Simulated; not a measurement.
# TmGa3, PBE: a self-consistent calculation at fixed positions

Program: an electronic-structure code (development build), plane waves with its own PAW datasets. The cell matches entry 4001870 of the Crystallography Open Database, at 1.008 times its volume per atom.

## Input

Lengths are in Å, energies in eV and positions fractional. Keys for the starting density, mixing and convergence are left out.

```yaml
crystal:
  lattice:
    - [4.21454, 0.0, 0.0]
    - [0.0, 4.21454, 0.0]
    - [0.0, 0.0, 4.21454]
  atoms:
    - { symbol: Tm, position: [0.0, 0.0, 0.0] }
    - { symbol: Ga, position: [0.0, 0.5, 0.5] }
    - { symbol: Ga, position: [0.5, 0.0, 0.5] }
    - { symbol: Ga, position: [0.5, 0.5, 0.0] }
kpoints:
  mp_grid: { grid: [4, 4, 4], shift: [0.0, 0.0, 0.0] }
magnetization:
  spin_polarized: false
scf:
  occupations: { method: fermi_dirac }
  lower_state_search: "off"
hamiltonian:
  pseudopotentials: { kind: paw }
  xc: pbe
basis:
  ecutwfc: 420
```

## Result

- Free energy: -24262.3871 eV per cell, -6065.5968 eV per atom (its zero depends on the PAW datasets)
- Energy extrapolated to zero smearing: -24262.2141 eV per cell
- Valence electrons: 62
- k-points at the start of the run: 10
- Spin: not polarised

Electrons near each atom are the smooth valence density's integral over a sphere (radii in Å: Tm 1.40, Ga 1.40). The spheres may overlap, only waves up to 11 Å⁻¹ are summed, and the values aren't ionic charges.

| Atom | Electrons |
|---|---|
| Tm 1 | 20.98 |
| Ga 2 | 11.94 |
| Ga 3 | 11.94 |
| Ga 4 | 11.94 |

Long-wave Fourier components of the smooth valence density, as its integral over the cell times exp(-iG·r), in electrons:

| h k l | d, Å | Re | Im |
|---|---|---|---|
| 0 0 1 | 4.215 | 7.97 | 0.00 |
| 0 1 0 | 4.215 | 7.97 | 0.00 |
| 1 0 0 | 4.215 | 7.97 | 0.00 |
| 0 1 1 | 2.980 | 6.60 | 0.00 |
| 0 1 -1 | 2.980 | 6.60 | 0.00 |
| 1 0 1 | 2.980 | 6.60 | 0.00 |
| 1 0 -1 | 2.980 | 6.60 | 0.00 |
| 1 1 0 | 2.980 | 6.60 | 0.00 |
| 1 -1 0 | 2.980 | 6.60 | 0.00 |
| 1 1 1 | 2.433 | 37.6 | 0.00 |
| 1 1 -1 | 2.433 | 37.6 | 0.00 |
| 1 -1 1 | 2.433 | 37.6 | 0.00 |
| 1 -1 -1 | 2.433 | 37.6 | 0.00 |
| 0 0 2 | 2.107 | 33.8 | 0.00 |

This state isn't known to be the ground state.
